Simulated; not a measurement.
# F6PtCd, revPBE: a self-consistent calculation at fixed positions

Program: an electronic-structure code (development build), plane waves with its own PAW datasets. The cell is a crystal's, with a point defect. It was generated, and needn't be a real material.

## Input

Lengths are in Å, energies in eV and positions fractional. Keys for the starting density, mixing and convergence are left out.

```yaml
crystal:
  lattice:
    - [5.228185, -0.021882, -0.060453]
    - [-2.633043, 4.352825, -0.001951]
    - [-2.677984, 1.42285, 5.06021]
  atoms:
    - { symbol: F, position: [0.262158, 0.086416, 0.785677] }
    - { symbol: F, position: [0.943375, 0.380062, 0.785593] }
    - { symbol: Pt, position: [0.632176, 0.757837, 0.791401] }
    - { symbol: F, position: [0.73522, 0.937801, 0.187395] }
    - { symbol: F, position: [0.066638, 0.608036, 0.204703] }
    - { symbol: F, position: [0.36518, 0.231401, 0.232234] }
    - { symbol: Cd, position: [0.487315, 0.506218, 0.495504] }
    - { symbol: F, position: [0.983299, 0.000294, 0.013597] }
kpoints:
  mp_grid: { grid: [4, 4, 4], shift: [0.0, 0.5, 0.0] }
magnetization:
  spin_polarized: false
scf:
  occupations: { method: fermi_dirac }
  lower_state_search: "off"
hamiltonian:
  pseudopotentials: { kind: paw }
  xc: revpbe
basis:
  ecutwfc: 420
```

## Result

- Free energy: -25635.7571 eV per cell, -3204.4696 eV per atom (its zero depends on the PAW datasets)
- Energy extrapolated to zero smearing: -25635.6124 eV per cell
- Valence electrons: 80
- k-points at the start of the run: 32
- Spin: not polarised

Electrons near each atom are the smooth valence density's integral over a sphere (radii in Å: F 0.96, Pt 1.40, Cd 1.40). The spheres may overlap, only waves up to 11 Å⁻¹ are summed, and the values aren't ionic charges.

| Atom | Electrons |
|---|---|
| F 1 | 6.56 |
| F 2 | 6.54 |
| Pt 3 | 16.87 |
| F 4 | 6.54 |
| F 5 | 6.56 |
| F 6 | 6.57 |
| Cd 7 | 18.90 |
| F 8 | 6.57 |

Long-wave Fourier components of the smooth valence density, as the integral over the cell of the density times exp(-iG·r), in electrons:

| h k l | d, Å | Re | Im |
|---|---|---|---|
| 0 0 1 | 5.039 | 0.98 | 7.11 |
| 1 -1 -1 | 4.324 | -1.92 | -3.75 |
| 1 0 0 | 4.247 | -12.7 | 4.36 |
| 0 1 0 | 4.189 | -6.81 | 6.71 |
| 1 0 -1 | 3.888 | 27.5 | 8.69 |
| 1 -1 0 | 3.843 | 27.0 | 8.12 |
| 0 1 1 | 3.741 | 16.6 | 2.19 |
| 1 -1 -2 | 2.911 | 14.0 | -3.64 |
| 0 1 -1 | 2.871 | 23.0 | 1.89 |
| 1 0 1 | 2.846 | 12.7 | 0.56 |
| 2 -1 -1 | 2.614 | 5.40 | 8.12 |
| 1 -2 -1 | 2.542 | -0.90 | -0.66 |
| 1 0 -2 | 2.535 | -5.74 | 2.28 |
| 1 1 0 | 2.523 | -4.04 | -1.80 |

This state isn't known to be the ground state.
